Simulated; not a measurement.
# N6B2Cs2Na4, PBE: a self-consistent calculation at fixed positions

Program: an electronic-structure code (development build), plane waves with its own PAW datasets. The cell is a known structure type with other elements put in, then strained and with its atoms displaced. It was generated, and needn't be a real material.

## Input

Lengths are in Å, energies in eV and positions fractional. Keys for the starting density, mixing and convergence are left out.

```yaml
crystal:
  lattice:
    - [6.389639, 0.027056, 0.130579]
    - [0.02504, 6.047798, -0.032864]
    - [0.116769, -0.031754, 5.838298]
  atoms:
    - { symbol: "N", position: [0.245362, 0.976488, 0.654488] }
    - { symbol: "N", position: [0.246257, 0.557375, 0.654587] }
    - { symbol: "N", position: [0.752499, 0.037926, 0.366341] }
    - { symbol: "N", position: [0.756285, 0.455523, 0.367366] }
    - { symbol: B, position: [0.237128, 0.735467, 0.790019] }
    - { symbol: B, position: [0.742371, 0.253469, 0.201423] }
    - { symbol: "N", position: [0.245615, 0.784114, 0.025633] }
    - { symbol: "N", position: [0.783576, 0.221728, 0.98643] }
    - { symbol: Cs, position: [0.760217, 0.747585, 0.856785] }
    - { symbol: Cs, position: [0.264081, 0.247872, 0.120784] }
    - { symbol: Na, position: [0.472245, 0.725133, 0.350457] }
    - { symbol: Na, position: [0.009017, 0.759697, 0.360627] }
    - { symbol: Na, position: [0.969709, 0.256314, 0.662972] }
    - { symbol: Na, position: [0.537687, 0.257563, 0.641579] }
kpoints:
  mp_grid: { grid: [3, 3, 3], shift: [0.0, 0.5, 0.5] }
magnetization:
  spin_polarized: false
scf:
  occupations: { method: gaussian, width: 0.0251 }
  lower_state_search: "off"
hamiltonian:
  pseudopotentials: { kind: paw }
  xc: pbe
basis:
  ecutwfc: 420
```

## Result

- Free energy: -19899.5512 eV per cell, -1421.3965 eV per atom (its zero depends on the PAW datasets)
- Energy extrapolated to zero smearing: -19899.5496 eV per cell
- Valence electrons: 90
- k-points at the start of the run: 14
- Spin: not polarised

Electrons near each atom are the smooth valence density's integral over a sphere (radii in Å: N 1.02, B 1.15, Cs 1.40, Na 1.40). The spheres may overlap, only waves up to 11 Å⁻¹ are summed, and the values aren't ionic charges.

| Atom | Electrons |
|---|---|
| N 1 | 4.55 |
| N 2 | 4.95 |
| N 3 | 4.59 |
| N 4 | 4.70 |
| B 5 | 4.60 |
| B 6 | 4.42 |
| N 7 | 4.84 |
| N 8 | 5.02 |
| Cs 9 | 6.72 |
| Cs 10 | 6.72 |
| Na 11 | 8.38 |
| Na 12 | 8.43 |
| Na 13 | 8.48 |
| Na 14 | 8.40 |

Long-wave Fourier components of the smooth valence density, as its integral over the cell times exp(-iG·r), in electrons:

| h k l | d, Å | Re | Im |
|---|---|---|---|
| 1 0 0 | 6.386 | 1.78 | 1.48 |
| 0 1 0 | 6.047 | 0.34 | -0.22 |
| 0 0 1 | 5.834 | -11.5 | 1.55 |
| 1 1 0 | 4.410 | 13.0 | 0.06 |
| 1 0 1 | 4.397 | 5.51 | -0.43 |
| 1 -1 0 | 4.372 | -9.49 | -0.63 |
| 1 0 -1 | 4.223 | -3.63 | -3.81 |
| 0 1 -1 | 4.222 | -8.32 | -0.87 |
| 0 1 1 | 4.176 | 13.1 | -1.14 |
| 1 -1 1 | 3.560 | 0.76 | -0.45 |
| 1 1 1 | 3.552 | -2.35 | -2.02 |
| 1 1 -1 | 3.485 | -3.19 | -1.09 |
| 1 -1 -1 | 3.440 | 1.62 | 3.01 |
| 2 0 0 | 3.193 | -4.77 | 3.00 |

This state isn't known to be the ground state.
